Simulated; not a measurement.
# BHoRh3, r2SCAN: a self-consistent calculation at fixed positions

Program: an electronic-structure code (development build), plane waves with its own PAW datasets. The cell is a known structure type with other elements put in, at an estimated volume. It was generated, and needn't be a real material.

## Input

Lengths are in Å, energies in eV and positions fractional. Keys for the starting density, mixing and convergence are left out.

```yaml
crystal:
  lattice:
    - [4.158769, 0.0, 0.0]
    - [0.0, 4.158769, 0.0]
    - [0.0, 0.0, 4.158769]
  atoms:
    - { symbol: B, position: [0.5, 0.5, 0.5] }
    - { symbol: Ho, position: [0.0, 0.0, 0.0] }
    - { symbol: Rh, position: [0.0, 0.5, 0.5] }
    - { symbol: Rh, position: [0.5, 0.0, 0.5] }
    - { symbol: Rh, position: [0.5, 0.5, 0.0] }
kpoints:
  mp_grid: { grid: [4, 4, 4], shift: [0.0, 0.0, 0.0] }
magnetization:
  spin_polarized: false
scf:
  occupations: { method: tetrahedron }
hamiltonian:
  pseudopotentials: { kind: paw }
  xc: r2scan
basis:
  ecutwfc: 500
```

## Result

- Free energy: -30733.6902 eV per cell, -6146.7380 eV per atom (its zero depends on the PAW datasets)
- Valence electrons: 75
- k-points at the start of the run: 36 (the crystal's symmetry wasn't imposed)
- Spin: not polarised

Electrons near each atom are the smooth valence density's integral over a sphere (radii in Å: B 1.15, Ho 1.40, Rh 1.40). The spheres may overlap, only waves up to 11 Å⁻¹ are summed, and the values aren't ionic charges.

| Atom | Electrons |
|---|---|
| B 1 | 3.50 |
| Ho 2 | 19.02 |
| Rh 3 | 16.53 |
| Rh 4 | 16.53 |
| Rh 5 | 16.53 |

Long-wave Fourier components of the smooth valence density, as its integral over the cell times exp(-iG·r), in electrons:

| h k l | d, Å | Re | Im |
|---|---|---|---|
| 0 0 1 | 4.159 | 1.03 | 0.00 |
| 0 1 0 | 4.159 | 1.03 | 0.00 |
| 1 0 0 | 4.159 | 1.03 | 0.00 |
| 0 1 1 | 2.941 | 4.06 | 0.00 |
| 0 1 -1 | 2.941 | 4.06 | 0.00 |
| 1 0 1 | 2.941 | 4.06 | 0.00 |
| 1 0 -1 | 2.941 | 4.06 | 0.00 |
| 1 1 0 | 2.941 | 4.06 | 0.00 |
| 1 -1 0 | 2.941 | 4.06 | 0.00 |
| 1 1 1 | 2.401 | 36.0 | 0.00 |
| 1 1 -1 | 2.401 | 36.0 | 0.00 |
| 1 -1 1 | 2.401 | 36.0 | 0.00 |
| 1 -1 -1 | 2.401 | 36.0 | 0.00 |
| 0 0 2 | 2.079 | 31.5 | 0.00 |

This state isn't known to be the ground state.
